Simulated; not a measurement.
# Ge2Ho2Be2, a composed functional: a self-consistent calculation at fixed positions

Program: an electronic-structure code (development build), plane waves with its own PAW datasets. The cell is a known structure type with other elements put in, at an estimated volume. It was generated, and needn't be a real material.

## Input

Lengths are in Å, energies in eV and positions fractional. Keys for the starting density, mixing and convergence are left out.

```yaml
crystal:
  lattice:
    - [4.11885718, 0.0, 0.0]
    - [0.0, 4.11885718, 0.0]
    - [0.0, 0.0, 6.83253427]
  atoms:
    - { symbol: Ge, position: [0.0, 0.5, 0.7783] }
    - { symbol: Ge, position: [0.5, 0.0, 0.2217] }
    - { symbol: Ho, position: [0.0, 0.5, 0.353] }
    - { symbol: Ho, position: [0.5, 0.0, 0.647] }
    - { symbol: Be, position: [0.0, 0.0, 0.0] }
    - { symbol: Be, position: [0.5, 0.5, 0.0] }
kpoints:
  mp_grid: { grid: [5, 5, 3], shift: [0.0, 0.0, 0.5] }
magnetization:
  spin_polarized: false
scf:
  occupations: { method: fermi_dirac }
  lower_state_search: "off"
hamiltonian:
  pseudopotentials: { kind: paw }
  xc: { exchange: rpbe, correlation: vwn5 }
basis:
  ecutwfc: 420
```

## Result

- Free energy: -31682.8960 eV per cell, -5280.4827 eV per atom (its zero depends on the PAW datasets)
- Energy extrapolated to zero smearing: -31682.2444 eV per cell
- Valence electrons: 74
- k-points at the start of the run: 12
- Spin: not polarised

Electrons near each atom are the smooth valence density's integral over a sphere (radii in Å: Ge 1.40, Ho 1.40, Be 1.31). The spheres may overlap, only waves up to 11 Å⁻¹ are summed, and the values aren't ionic charges.

| Atom | Electrons |
|---|---|
| Ge 1 | 13.12 |
| Ge 2 | 13.12 |
| Ho 3 | 19.05 |
| Ho 4 | 19.05 |
| Be 5 | 1.66 |
| Be 6 | 1.66 |

Long-wave Fourier components of the smooth valence density, as its integral over the cell times exp(-iG·r), in electrons:

| h k l | d, Å | Re | Im |
|---|---|---|---|
| 0 0 1 | 6.832 | -15.1 | 0.00 |
| 0 1 1 | 3.527 | 0.00 | 3.02 |
| 0 1 -1 | 3.527 | 0.00 | -3.02 |
| 1 0 1 | 3.527 | 0.00 | -3.02 |
| 1 0 -1 | 3.527 | 0.00 | 3.02 |
| 0 0 2 | 3.416 | -26.3 | 0.00 |
| 1 1 0 | 2.913 | -44.8 | 0.00 |
| 1 -1 0 | 2.913 | -44.8 | 0.00 |
| 1 1 1 | 2.679 | 12.8 | 0.00 |
| 1 1 -1 | 2.679 | 12.8 | 0.00 |
| 1 -1 1 | 2.679 | 12.8 | 0.00 |
| 1 -1 -1 | 2.679 | 12.8 | 0.00 |
| 0 1 2 | 2.630 | 0.00 | -30.0 |
| 0 1 -2 | 2.630 | 0.00 | 30.0 |

This state isn't known to be the ground state.
